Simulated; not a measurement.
# As2Se4Be2, r2SCAN: a self-consistent calculation at fixed positions

Program: an electronic-structure code (development build), plane waves with its own PAW datasets. The cell is a known structure type with other elements put in, at an estimated volume, with no exact symmetry. It was generated, and needn't be a real material.

## Input

Lengths are in Å, energies in eV and positions fractional. Keys for the starting density, mixing and convergence are left out.

```yaml
crystal:
  lattice:
    - [-0.00304764, 5.28526278, -0.02017712]
    - [5.8176184, -2.64600928, 0.01386464]
    - [2.06091348, 0.01739626, -4.86632747]
  atoms:
    - { symbol: As, position: [0.561314, 0.563724, 0.667477] }
    - { symbol: As, position: [0.008377, 0.564564, 0.169014] }
    - { symbol: Se, position: [0.532211, 0.489841, 0.268983] }
    - { symbol: Se, position: [0.965705, 0.496011, 0.756114] }
    - { symbol: Se, position: [0.752725, 0.978252, 0.505474] }
    - { symbol: Se, position: [0.227915, 0.980035, 0.008028] }
    - { symbol: Be, position: [0.744794, 0.004302, 0.002291] }
    - { symbol: Be, position: [0.265319, 0.004405, 0.494089] }
kpoints:
  mp_grid: { grid: [4, 4, 4], shift: [0.0, 0.5, 0.5] }
magnetization:
  spin_polarized: false
scf:
  occupations: { method: fermi_dirac }
  lower_state_search: "off"
hamiltonian:
  pseudopotentials: { kind: paw }
  xc: r2scan
basis:
  ecutwfc: 500
```

## Result

- Free energy: -31826.1567 eV per cell, -3978.2696 eV per atom (its zero depends on the PAW datasets)
- Energy extrapolated to zero smearing: -31826.1081 eV per cell
- Valence electrons: 98
- k-points at the start of the run: 32
- Spin: not polarised

Electrons near each atom are the smooth valence density's integral over a sphere (radii in Å: As 1.40, Se 1.40, Be 1.31). The spheres may overlap, only waves up to 11 Å⁻¹ are summed, and the values aren't ionic charges.

| Atom | Electrons |
|---|---|
| As 1 | 14.41 |
| As 2 | 14.35 |
| Se 3 | 15.23 |
| Se 4 | 15.21 |
| Se 5 | 15.21 |
| Se 6 | 15.20 |
| Be 7 | 1.35 |
| Be 8 | 1.35 |

Long-wave Fourier components of the smooth valence density, as its integral over the cell times exp(-iG·r), in electrons:

| h k l | d, Å | Re | Im |
|---|---|---|---|
| 0 1 0 | 5.357 | -21.5 | 12.4 |
| 0 0 1 | 4.868 | -1.20 | -0.24 |
| 1 -1 0 | 4.747 | 2.64 | -10.3 |
| 1 0 0 | 4.732 | 2.83 | 9.66 |
| 0 1 1 | 4.604 | 0.77 | -0.42 |
| 1 0 1 | 3.744 | 8.63 | -20.6 |
| 1 -1 -1 | 3.721 | -8.78 | -19.9 |
| 1 -1 1 | 3.148 | -18.0 | -27.0 |
| 1 0 -1 | 3.125 | 17.6 | -27.9 |
| 0 1 -1 | 3.058 | 1.32 | 0.21 |
| 1 1 1 | 2.995 | 4.85 | -22.1 |
| 1 -2 -1 | 2.991 | -4.98 | -22.1 |
| 1 -2 0 | 2.965 | 0.40 | 7.69 |
| 1 1 0 | 2.954 | -0.20 | -6.34 |

This state isn't known to be the ground state.
